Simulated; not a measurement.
# SeB6, r2SCAN: a self-consistent calculation at fixed positions

Program: an electronic-structure code (development build), plane waves with its own PAW datasets. The cell is a known structure type with other elements put in, at an estimated volume. It was generated, and needn't be a real material.

## Input

Lengths are in Å, energies in eV and positions fractional. Keys for the starting density, mixing and convergence are left out.

```yaml
crystal:
  lattice:
    - [4.093049, 0.0, 0.0]
    - [0.0, 4.093049, 0.0]
    - [0.0, 0.0, 4.093049]
  atoms:
    - { symbol: Se, position: [0.0, 0.0, 0.0] }
    - { symbol: B, position: [0.207, 0.5, 0.5] }
    - { symbol: B, position: [0.5, 0.207, 0.5] }
    - { symbol: B, position: [0.793, 0.5, 0.5] }
    - { symbol: B, position: [0.5, 0.793, 0.5] }
    - { symbol: B, position: [0.5, 0.5, 0.207] }
    - { symbol: B, position: [0.5, 0.5, 0.793] }
kpoints:
  mp_grid: { grid: [5, 5, 5], shift: [0.5, 0.5, 0.5] }
magnetization:
  spin_polarized: false
scf:
  occupations: { method: cold, width: 0.2442 }
  lower_state_search: "off"
hamiltonian:
  pseudopotentials: { kind: paw }
  xc: r2scan
basis:
  ecutwfc: 500
```

## Result

- Free energy: -6412.2303 eV per cell, -916.0329 eV per atom (its zero depends on the PAW datasets)
- Energy extrapolated to zero smearing: -6412.2281 eV per cell
- Valence electrons: 34
- k-points at the start of the run: 10
- Spin: not polarised

Electrons near each atom are the smooth valence density's integral over a sphere (radii in Å: Se 1.40, B 1.15). The spheres may overlap, only waves up to 11 Å⁻¹ are summed, and the values aren't ionic charges.

| Atom | Electrons |
|---|---|
| Se 1 | 14.55 |
| B 2 | 3.66 |
| B 3 | 3.66 |
| B 4 | 3.66 |
| B 5 | 3.66 |
| B 6 | 3.66 |
| B 7 | 3.66 |

Long-wave Fourier components of the smooth valence density, as its integral over the cell times exp(-iG·r), in electrons:

| h k l | d, Å | Re | Im |
|---|---|---|---|
| 0 0 1 | 4.093 | 5.72 | 0.00 |
| 0 1 0 | 4.093 | 5.72 | 0.00 |
| 1 0 0 | 4.093 | 5.72 | 0.00 |
| 0 1 1 | 2.894 | 11.8 | 0.00 |
| 0 1 -1 | 2.894 | 11.8 | 0.00 |
| 1 0 1 | 2.894 | 11.8 | 0.00 |
| 1 0 -1 | 2.894 | 11.8 | 0.00 |
| 1 1 0 | 2.894 | 11.8 | 0.00 |
| 1 -1 0 | 2.894 | 11.8 | 0.00 |
| 1 1 1 | 2.363 | 10.5 | 0.00 |
| 1 1 -1 | 2.363 | 10.5 | 0.00 |
| 1 -1 1 | 2.363 | 10.5 | 0.00 |
| 1 -1 -1 | 2.363 | 10.5 | 0.00 |
| 0 0 2 | 2.046 | 9.50 | 0.00 |

This state isn't known to be the ground state.
